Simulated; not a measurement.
# Br4Mn2, PBE: a self-consistent calculation at fixed positions

Program: an electronic-structure code (development build), plane waves with its own PAW datasets. The cell is a known structure type with other elements put in, at an estimated volume. It was generated, and needn't be a real material.

## Input

Lengths are in Å, energies in eV and positions fractional. Keys for the starting density, mixing and convergence are left out.

```yaml
crystal:
  lattice:
    - [0.0, 0.0, 5.625419]
    - [5.616098, 0.0, 0.0]
    - [2.808049, 5.274005, -2.81271]
  atoms:
    - { symbol: Br, position: [0.11811, 0.1032, 0.23622] }
    - { symbol: Br, position: [0.88189, 0.8968, 0.76378] }
    - { symbol: Br, position: [0.38189, 0.33942, 0.76378] }
    - { symbol: Br, position: [0.61811, 0.66058, 0.23622] }
    - { symbol: Mn, position: [0.25, 0.0, 0.0] }
    - { symbol: Mn, position: [0.75, 0.0, 0.0] }
kpoints:
  mp_grid: { grid: [4, 4, 4], shift: [0.0, 0.0, 0.5] }
magnetization:
  spin_polarized: false
scf:
  occupations: { method: gaussian, width: 0.0323 }
  lower_state_search: "off"
hamiltonian:
  pseudopotentials: { kind: paw }
  xc: pbe
basis:
  ecutwfc: 420
```

## Result

- Free energy: -18930.7600 eV per cell, -3155.1267 eV per atom (its zero depends on the PAW datasets)
- Energy extrapolated to zero smearing: -18930.7554 eV per cell
- Valence electrons: 58
- k-points at the start of the run: 17
- Spin: not polarised

Electrons near each atom are the smooth valence density's integral over a sphere (radii in Å: Br 1.40, Mn 1.40). The spheres may overlap, only waves up to 11 Å⁻¹ are summed, and the values aren't ionic charges.

| Atom | Electrons |
|---|---|
| Br 1 | 6.28 |
| Br 2 | 6.28 |
| Br 3 | 6.28 |
| Br 4 | 6.28 |
| Mn 5 | 15.08 |
| Mn 6 | 15.08 |

Long-wave Fourier components of the smooth valence density, as its integral over the cell times exp(-iG·r), in electrons:

| h k l | d, Å | Re | Im |
|---|---|---|---|
| 0 0 1 | 5.274 | 28.0 | 0.00 |
| 0 1 0 | 4.957 | 28.4 | 0.00 |
| 0 1 1 | 4.957 | 28.4 | 0.00 |
| 1 1 1 | 3.174 | -12.2 | 0.00 |
| 1 1 -1 | 3.174 | 12.2 | 0.00 |
| 1 -1 0 | 3.174 | 12.2 | 0.00 |
| 1 -1 -2 | 3.174 | -12.2 | 0.00 |
| 0 1 2 | 2.980 | 19.4 | 0.00 |
| 0 1 -1 | 2.980 | 19.4 | 0.00 |
| 2 0 -1 | 2.813 | -10.1 | 0.00 |
| 0 2 1 | 2.808 | 10.8 | 0.00 |
| 0 0 2 | 2.637 | 10.8 | 0.00 |
| 2 0 0 | 2.482 | -17.6 | 0.00 |
| 2 0 -2 | 2.482 | -17.6 | 0.00 |

This state isn't known to be the ground state.
